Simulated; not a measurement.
# Pt3Ce3Mg3, PBE: a self-consistent calculation at fixed positions

Program: an electronic-structure code (development build), plane waves with its own PAW datasets. The cell is strained, with displaced atoms. It was generated, and needn't be a real material.

## Input

Lengths are in Å, energies in eV and positions fractional. Keys for the starting density, mixing and convergence are left out.

```yaml
crystal:
  lattice:
    - [7.800109, 0.064392, -0.033403]
    - [-3.84429, 6.35612, 0.01473]
    - [-0.018308, -0.001248, 4.259035]
  atoms:
    - { symbol: Pt, position: [0.01744, 1.6e-05, 0.01033] }
    - { symbol: Ce, position: [0.426202, 0.003233, 0.993063] }
    - { symbol: Ce, position: [0.574024, 0.556966, 0.007057] }
    - { symbol: Ce, position: [0.002597, 0.421762, 0.97987] }
    - { symbol: Mg, position: [0.778495, 0.021551, 0.525716] }
    - { symbol: Mg, position: [0.258559, 0.233582, 0.46638] }
    - { symbol: Mg, position: [0.001567, 0.767086, 0.52576] }
    - { symbol: Pt, position: [0.6563, 0.344666, 0.515763] }
    - { symbol: Pt, position: [0.328094, 0.679218, 0.455553] }
kpoints:
  mp_grid: { grid: [3, 3, 4], shift: [0.0, 0.0, 0.5] }
magnetization:
  spin_polarized: false
scf:
  occupations: { method: fermi_dirac }
  lower_state_search: "off"
hamiltonian:
  pseudopotentials: { kind: paw }
  xc: pbe
basis:
  ecutwfc: 420
```

## Result

- Free energy: -63074.3283 eV per cell, -7008.2587 eV per atom (its zero depends on the PAW datasets)
- Energy extrapolated to zero smearing: -63073.9574 eV per cell
- Valence electrons: 120
- k-points at the start of the run: 18
- Spin: not polarised

Electrons near each atom are the smooth valence density's integral over a sphere (radii in Å: Pt 1.40, Ce 1.40, Mg 1.40). The spheres may overlap, only waves up to 11 Å⁻¹ are summed, and the values aren't ionic charges.

| Atom | Electrons |
|---|---|
| Pt 1 | 16.96 |
| Ce 2 | 9.34 |
| Ce 3 | 9.34 |
| Ce 4 | 9.30 |
| Mg 5 | 8.96 |
| Mg 6 | 9.10 |
| Mg 7 | 9.09 |
| Pt 8 | 17.01 |
| Pt 9 | 16.94 |

Long-wave Fourier components of the smooth valence density, as its integral over the cell times exp(-iG·r), in electrons:

| h k l | d, Å | Re | Im |
|---|---|---|---|
| 1 0 0 | 6.707 | 2.13 | -2.98 |
| 1 -1 0 | 6.607 | 3.34 | -5.98 |
| 0 1 0 | 6.388 | 3.30 | -1.37 |
| 0 0 1 | 4.259 | -16.0 | -1.58 |
| 2 -1 0 | 3.900 | 23.1 | -0.02 |
| 1 1 0 | 3.764 | 27.4 | 2.53 |
| 1 -2 0 | 3.711 | 23.6 | 7.70 |
| 1 0 -1 | 3.608 | 18.8 | -3.54 |
| 1 -1 -1 | 3.591 | 8.14 | 2.89 |
| 1 0 1 | 3.583 | 5.18 | 1.35 |
| 1 -1 1 | 3.568 | 14.8 | -0.68 |
| 0 1 -1 | 3.544 | 8.94 | -1.43 |
| 0 1 1 | 3.543 | 12.8 | 0.60 |
| 2 0 0 | 3.354 | 5.45 | -0.63 |

This state isn't known to be the ground state.
